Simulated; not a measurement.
# PdH, a composed functional: a self-consistent calculation at fixed positions

Program: an electronic-structure code (development build), plane waves with its own PAW datasets. The cell matches entry 9008697 of the Crystallography Open Database, at 0.998 times its volume per atom.

## Input

Lengths are in Å, energies in eV and positions fractional. Keys for the starting density, mixing and convergence are left out.

```yaml
crystal:
  lattice:
    - [0.0, 2.008303, 2.008303]
    - [2.008303, 0.0, 2.008303]
    - [2.008303, 2.008303, 0.0]
  atoms:
    - { symbol: Pd, position: [0.0, 0.0, 0.0] }
    - { symbol: H, position: [0.5, 0.5, 0.5] }
kpoints:
  mp_grid: { grid: [8, 8, 8], shift: [0.0, 0.0, 0.0] }
magnetization:
  spin_polarized: false
scf:
  occupations: { method: fermi_dirac, width: 0.0389 }
  lower_state_search: "off"
hamiltonian:
  pseudopotentials: { kind: paw }
  xc: { exchange: r2scan, correlation: pbe }
basis:
  ecutwfc: 500
```

## Result

- Free energy: -7001.4882 eV per cell, -3500.7441 eV per atom (its zero depends on the PAW datasets)
- Energy extrapolated to zero smearing: -7001.4851 eV per cell
- Valence electrons: 19
- k-points at the start of the run: 29
- Spin: not polarised

Electrons near each atom are the smooth valence density's integral over a sphere (radii in Å: Pd 1.40, H 0.66). The spheres may overlap, only waves up to 11 Å⁻¹ are summed, and the values aren't ionic charges.

| Atom | Electrons |
|---|---|
| Pd 1 | 17.57 |
| H 2 | 0.65 |

Long-wave Fourier components of the smooth valence density, as its integral over the cell times exp(-iG·r), in electrons:

| h k l | d, Å | Re | Im |
|---|---|---|---|
| 0 0 1 | 2.319 | 8.60 | 0.00 |
| 0 1 0 | 2.319 | 8.60 | 0.00 |
| 1 0 0 | 2.319 | 8.60 | 0.00 |
| 1 1 1 | 2.319 | 8.60 | 0.00 |
| 0 1 1 | 2.008 | 7.88 | 0.00 |
| 1 0 1 | 2.008 | 7.88 | 0.00 |
| 1 1 0 | 2.008 | 7.88 | 0.00 |
| 0 1 -1 | 1.420 | 3.85 | 0.00 |
| 1 0 -1 | 1.420 | 3.85 | 0.00 |
| 1 1 2 | 1.420 | 3.85 | 0.00 |
| 1 2 1 | 1.420 | 3.85 | 0.00 |
| 1 -1 0 | 1.420 | 3.85 | 0.00 |
| 2 1 1 | 1.420 | 3.85 | 0.00 |
| 0 1 2 | 1.211 | 1.99 | 0.00 |

This state isn't known to be the ground state.
